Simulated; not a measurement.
# Pd4S8Ge2, a composed functional: a self-consistent calculation at fixed positions

Program: an electronic-structure code (development build), plane waves with its own PAW datasets. The cell is a known structure type with other elements put in, at an estimated volume. It was generated, and needn't be a real material.

## Input

Lengths are in Å, energies in eV and positions fractional. Keys for the starting density, mixing and convergence are left out.

```yaml
crystal:
  lattice:
    - [6.192162, 0.0, 0.0]
    - [0.0, 6.272806, 0.0]
    - [-2.322876, 0.0, 7.09846]
  atoms:
    - { symbol: Pd, position: [0.72384, 0.2231, 0.05514] }
    - { symbol: Pd, position: [0.27616, 0.7231, 0.94486] }
    - { symbol: Pd, position: [0.75544, 0.2138, 0.56422] }
    - { symbol: Pd, position: [0.24456, 0.7138, 0.43578] }
    - { symbol: S, position: [0.0807, 0.2748, 0.382] }
    - { symbol: S, position: [0.9193, 0.7748, 0.618] }
    - { symbol: S, position: [0.0895, 0.2885, 0.9136] }
    - { symbol: S, position: [0.9105, 0.7885, 0.0864] }
    - { symbol: S, position: [0.5175, 0.491, 0.2636] }
    - { symbol: S, position: [0.4825, 0.991, 0.7364] }
    - { symbol: Ge, position: [0.2725, 0.25, 0.1968] }
    - { symbol: Ge, position: [0.7275, 0.75, 0.8032] }
    - { symbol: S, position: [0.4795, 0.9801, 0.2524] }
    - { symbol: S, position: [0.5205, 0.4801, 0.7476] }
kpoints:
  mp_grid: { grid: [3, 3, 3], shift: [0.0, 0.5, 0.0] }
magnetization:
  spin_polarized: false
scf:
  occupations: { method: fermi_dirac }
  lower_state_search: "off"
hamiltonian:
  pseudopotentials: { kind: paw }
  xc: { exchange: r2scan, correlation: pbesol }
basis:
  ecutwfc: 500
```

## Result

- Free energy: -43858.3590 eV per cell, -3132.7399 eV per atom (its zero depends on the PAW datasets)
- Energy extrapolated to zero smearing: -43858.1643 eV per cell
- Valence electrons: 148
- k-points at the start of the run: 10
- Spin: not polarised

Electrons near each atom are the smooth valence density's integral over a sphere (radii in Å: Pd 1.40, S 1.32, Ge 1.40). The spheres may overlap, only waves up to 11 Å⁻¹ are summed, and the values aren't ionic charges.

| Atom | Electrons |
|---|---|
| Pd 1 | 16.90 |
| Pd 2 | 16.90 |
| Pd 3 | 16.88 |
| Pd 4 | 16.88 |
| S 5 | 5.39 |
| S 6 | 5.39 |
| S 7 | 5.40 |
| S 8 | 5.40 |
| S 9 | 5.37 |
| S 10 | 5.37 |
| Ge 11 | 14.07 |
| Ge 12 | 14.07 |
| S 13 | 5.38 |
| S 14 | 5.38 |

Long-wave Fourier components of the smooth valence density, as its integral over the cell times exp(-iG·r), in electrons:

| h k l | d, Å | Re | Im |
|---|---|---|---|
| 0 0 1 | 7.098 | 9.27 | 0.00 |
| 1 0 0 | 5.885 | -9.99 | 0.00 |
| 1 0 -1 | 5.437 | 19.9 | 0.00 |
| 0 1 1 | 4.700 | -21.4 | 0.83 |
| 0 1 -1 | 4.700 | 21.4 | -0.83 |
| 1 1 0 | 4.292 | 25.5 | 10.9 |
| 1 -1 0 | 4.292 | -25.5 | 10.9 |
| 1 1 -1 | 4.109 | -10.5 | -1.22 |
| 1 -1 -1 | 4.109 | 10.5 | -1.22 |
| 1 0 1 | 3.965 | -27.2 | 0.00 |
| 1 0 -2 | 3.570 | -13.0 | 0.00 |
| 0 0 2 | 3.549 | 12.4 | 0.00 |
| 1 1 1 | 3.352 | -3.68 | -0.62 |
| 1 -1 1 | 3.352 | 3.68 | -0.62 |

This state isn't known to be the ground state.
